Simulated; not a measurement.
# Al8K7S16, PBE: a self-consistent calculation at fixed positions

Program: an electronic-structure code (development build), plane waves with its own PAW datasets. The cell is a crystal's, with a point defect. It was generated, and needn't be a real material.

## Input

Lengths are in Å, energies in eV and positions fractional. Keys for the starting density, mixing and convergence are left out.

```yaml
crystal:
  lattice:
    - [10.594866, 5.617322, -0.004268]
    - [3.530741, -5.615665, -0.00958]
    - [4.246815, -0.010237, -9.873854]
  atoms:
    - { symbol: Al, position: [0.509488, 0.49521, 0.375247] }
    - { symbol: Al, position: [0.501572, 0.503583, 0.867685] }
    - { symbol: Al, position: [0.003149, 0.967948, 0.380353] }
    - { symbol: Al, position: [0.993916, 0.016031, 0.879738] }
    - { symbol: Al, position: [0.007745, 0.984654, 0.1445] }
    - { symbol: Al, position: [0.99113, 0.00264, 0.627649] }
    - { symbol: Al, position: [0.491571, 0.518302, 0.145169] }
    - { symbol: Al, position: [0.504478, 0.493254, 0.608674] }
    - { symbol: K, position: [0.182376, 0.469142, 0.370081] }
    - { symbol: K, position: [0.180761, 0.463184, 0.884225] }
    - { symbol: K, position: [0.677319, 0.950954, 0.371241] }
    - { symbol: K, position: [0.68227, 0.959758, 0.861524] }
    - { symbol: K, position: [0.312643, 0.033106, 0.626287] }
    - { symbol: K, position: [0.828986, 0.532854, 0.132164] }
    - { symbol: K, position: [0.81978, 0.523071, 0.616831] }
    - { symbol: S, position: [0.147108, 0.927304, 0.447818] }
    - { symbol: S, position: [0.155698, 0.924919, 0.949142] }
    - { symbol: S, position: [0.658909, 0.419811, 0.435905] }
    - { symbol: S, position: [0.660875, 0.446552, 0.958272] }
    - { symbol: S, position: [0.462785, 0.234445, 0.291936] }
    - { symbol: S, position: [0.450197, 0.236863, 0.823284] }
    - { symbol: S, position: [0.960402, 0.745685, 0.30758] }
    - { symbol: S, position: [0.953537, 0.746526, 0.814627] }
    - { symbol: S, position: [0.344033, 0.563615, 0.051811] }
    - { symbol: S, position: [0.341153, 0.566889, 0.54215] }
    - { symbol: S, position: [0.86262, 0.058055, 0.052998] }
    - { symbol: S, position: [0.8447, 0.053662, 0.557675] }
    - { symbol: S, position: [0.054285, 0.279201, 0.188837] }
    - { symbol: S, position: [0.035733, 0.251004, 0.685592] }
    - { symbol: S, position: [0.541624, 0.737658, 0.202535] }
    - { symbol: S, position: [0.540878, 0.771862, 0.705319] }
kpoints:
  mp_grid: { grid: [2, 3, 2], shift: [0.5, 0.5, 0.0] }
magnetization:
  spin_polarized: false
scf:
  occupations: { method: fermi_dirac }
  lower_state_search: "off"
hamiltonian:
  pseudopotentials: { kind: paw }
  xc: pbe
basis:
  ecutwfc: 420
```

## Result

- Free energy: -29529.7442 eV per cell, -952.5724 eV per atom (its zero depends on the PAW datasets)
- Energy extrapolated to zero smearing: -29529.6303 eV per cell
- Valence electrons: 183
- k-points at the start of the run: 6
- Spin: not polarised

Electrons near each atom are the smooth valence density's integral over a sphere (radii in Å: Al 1.40, K 1.40, S 1.32). The spheres may overlap, only waves up to 11 Å⁻¹ are summed, and the values aren't ionic charges.

| Atom | Electrons |
|---|---|
| Al 1 | 3.05 |
| Al 2 | 2.76 |
| Al 3 | 3.10 |
| Al 4 | 2.96 |
| Al 5 | 2.90 |
| Al 6 | 3.07 |
| Al 7 | 3.19 |
| Al 8 | 2.41 |
| K 9 | 7.82 |
| K 10 | 7.82 |
| K 11 | 7.82 |
| K 12 | 7.82 |
| K 13 | 7.81 |
| K 14 | 7.83 |
| K 15 | 7.82 |
| S 16 | 5.52 |
| S 17 | 5.38 |
| S 18 | 5.53 |
| S 19 | 5.31 |
| S 20 | 5.46 |
| S 21 | 5.40 |
| S 22 | 5.71 |
| S 23 | 5.47 |
| S 24 | 5.36 |
| S 25 | 5.39 |
| S 26 | 5.57 |
| S 27 | 5.52 |
| S 28 | 5.34 |
| S 29 | 5.58 |
| S 30 | 5.71 |
| S 31 | 5.41 |

Long-wave Fourier components of the smooth valence density, as its integral over the cell times exp(-iG·r), in electrons:

| h k l | d, Å | Re | Im |
|---|---|---|---|
| 1 0 0 | 11.238 | 5.26 | 6.86 |
| 0 0 1 | 9.870 | -5.28 | 3.22 |
| 1 0 1 | 9.122 | 6.32 | 1.28 |
| 0 1 0 | 6.482 | -7.64 | 3.54 |
| 1 0 -1 | 6.408 | -1.73 | 4.63 |
| 0 1 1 | 5.995 | -4.36 | 9.84 |
| 1 1 1 | 5.814 | 6.42 | 1.06 |
| 2 0 1 | 5.812 | -1.12 | -7.47 |
| 2 0 0 | 5.619 | 1.45 | -5.14 |
| 1 -1 0 | 5.616 | 19.2 | 6.80 |
| 1 1 0 | 5.614 | 3.70 | 5.85 |
| 1 0 2 | 5.224 | 8.50 | -7.70 |
| 0 1 -1 | 4.981 | -7.22 | -8.07 |
| 0 0 2 | 4.935 | 0.02 | 7.84 |

This state isn't known to be the ground state.
